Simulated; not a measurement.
# V2O2, PBE +U: a self-consistent calculation at fixed positions

Program: an electronic-structure code (development build), plane waves with its own PAW datasets. The cell is a known structure type with other elements put in, at an estimated volume. It was generated, and needn't be a real material.

## Input

Lengths are in Å, energies in eV and positions fractional. Keys for the starting density, mixing and convergence are left out.

```yaml
crystal:
  lattice:
    - [4.43338991, 2.21669495, 2.21669495]
    - [2.21669495, 4.43338991, 2.21669495]
    - [2.21669495, 2.21669495, 4.43338991]
  atoms:
    - { symbol: V, position: [0.0, 0.0, 0.0], spin: 3.0 }
    - { symbol: V, position: [0.5, 0.5, 0.5], spin: -3.0 }
    - { symbol: O, position: [0.25, 0.25, 0.25] }
    - { symbol: O, position: [0.75, 0.75, 0.75] }
kpoints:
  mp_grid: { grid: [7, 7, 7], shift: [0.5, 0.5, 0.5] }
magnetization:
  spin_polarized: true
scf:
  occupations: { method: gaussian, width: 0.0129 }
hamiltonian:
  pseudopotentials: { kind: paw }
  xc: pbe
  hubbard:
    projectors: all-electron-ortho-atomic
    sites: [{ species: V, l: d, u_eff: 4.87 }]
basis:
  ecutwfc: 420
```

## Result

- Free energy: -6957.4985 eV per cell, -1739.3746 eV per atom (its zero depends on the PAW datasets)
- Energy extrapolated to zero smearing: -6957.4985 eV per cell
- Valence electrons: 38
- k-points at the start of the run: 44
- Spin: collinear
- Total spin moment of the cell: about 0.0 μB

Electrons near each atom are the smooth valence density's integral over a sphere (radii in Å: V 1.40, O 0.95). The spheres may overlap, only waves up to 11 Å⁻¹ are summed, and the values aren't ionic charges. The spin moments are the program's own, from other spheres that don't overlap.

| Atom | Electrons | Spin moment, μB |
|---|---|---|
| V 1 | 12.12 | 2.33 |
| V 2 | 12.12 | -2.33 |
| O 3 | 5.74 | 0.00 |
| O 4 | 5.74 | 0.00 |

Long-wave Fourier components of the smooth valence density, as its integral over the cell times exp(-iG·r), in electrons:

| h k l | d, Å | Re | Im |
|---|---|---|---|
| 0 1 1 | 2.560 | 6.85 | 0.00 |
| 1 0 1 | 2.560 | 6.85 | 0.00 |
| 1 1 0 | 2.560 | 6.85 | 0.00 |
| 2 2 2 | 2.560 | 6.86 | 0.00 |
| 2 1 1 | 2.217 | 19.9 | 0.00 |
| 1 1 2 | 2.217 | 19.9 | 0.00 |
| 1 2 1 | 2.217 | 19.9 | 0.00 |
| 1 0 -1 | 1.567 | 12.2 | 0.00 |
| 1 -1 0 | 1.567 | 12.2 | 0.00 |
| 0 1 -1 | 1.567 | 12.2 | 0.00 |
| 3 2 3 | 1.567 | 12.2 | 0.00 |
| 3 3 2 | 1.567 | 12.2 | 0.00 |
| 2 3 3 | 1.567 | 12.2 | 0.00 |
| 2 0 0 | 1.337 | 3.28 | 0.00 |

This state isn't known to be the ground state.
